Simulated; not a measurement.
# As4Pd2Nd2, PBE: a self-consistent calculation at fixed positions

Program: an electronic-structure code (development build), plane waves with its own PAW datasets. The cell is a known structure type with other elements put in, then strained and with its atoms displaced. It was generated, and needn't be a real material.

## Input

Lengths are in Å, energies in eV and positions fractional. Keys for the starting density, mixing and convergence are left out.

```yaml
crystal:
  lattice:
    - [3.920869, -0.004651, 0.023559]
    - [-0.004697, 3.924647, 0.027189]
    - [0.061663, 0.070469, 10.20206]
  atoms:
    - { symbol: As, position: [0.257189, 0.278731, 0.192203] }
    - { symbol: As, position: [0.722325, 0.778579, 0.831055] }
    - { symbol: Pd, position: [0.218825, 0.721216, 0.971926] }
    - { symbol: Pd, position: [0.755718, 0.224358, 0.002857] }
    - { symbol: Nd, position: [0.247479, 0.238446, 0.707463] }
    - { symbol: Nd, position: [0.759608, 0.74302, 0.278113] }
    - { symbol: As, position: [0.26568, 0.760087, 0.491114] }
    - { symbol: As, position: [0.770313, 0.249567, 0.492066] }
kpoints:
  mp_grid: { grid: [5, 5, 2], shift: [0.5, 0.5, 0.5] }
magnetization:
  spin_polarized: false
scf:
  occupations: { method: fermi_dirac }
  lower_state_search: "off"
hamiltonian:
  pseudopotentials: { kind: paw }
  xc: pbe
basis:
  ecutwfc: 420
```

## Result

- Free energy: -48035.8269 eV per cell, -6004.4784 eV per atom (its zero depends on the PAW datasets)
- Energy extrapolated to zero smearing: -48035.3145 eV per cell
- Valence electrons: 124
- k-points at the start of the run: 25
- Spin: not polarised

Electrons near each atom are the smooth valence density's integral over a sphere (radii in Å: As 1.40, Pd 1.40, Nd 1.40). The spheres may overlap, only waves up to 11 Å⁻¹ are summed, and the values aren't ionic charges.

| Atom | Electrons |
|---|---|
| As 1 | 14.14 |
| As 2 | 14.35 |
| Pd 3 | 17.41 |
| Pd 4 | 17.32 |
| Nd 5 | 11.62 |
| Nd 6 | 11.67 |
| As 7 | 14.14 |
| As 8 | 14.14 |

Long-wave Fourier components of the smooth valence density, as its integral over the cell times exp(-iG·r), in electrons:

| h k l | d, Å | Re | Im |
|---|---|---|---|
| 0 0 1 | 10.201 | 12.0 | 0.03 |
| 0 0 2 | 5.100 | 20.1 | 8.16 |
| 0 1 0 | 3.924 | 0.76 | -0.08 |
| 1 0 0 | 3.921 | 1.63 | 0.02 |
| 0 1 1 | 3.680 | -7.48 | 6.06 |
| 1 0 1 | 3.675 | -0.48 | 1.43 |
| 0 1 -1 | 3.646 | 5.95 | -2.19 |
| 1 0 -1 | 3.645 | 3.44 | 3.74 |
| 0 0 3 | 3.400 | -8.79 | 8.27 |
| 0 1 2 | 3.131 | -25.1 | 2.57 |
| 1 0 2 | 3.127 | -13.0 | 2.46 |
| 1 0 -2 | 3.090 | 20.3 | 3.07 |
| 0 1 -2 | 3.090 | 26.5 | -0.77 |
| 1 -1 0 | 2.777 | -10.6 | 7.20 |

This state isn't known to be the ground state.
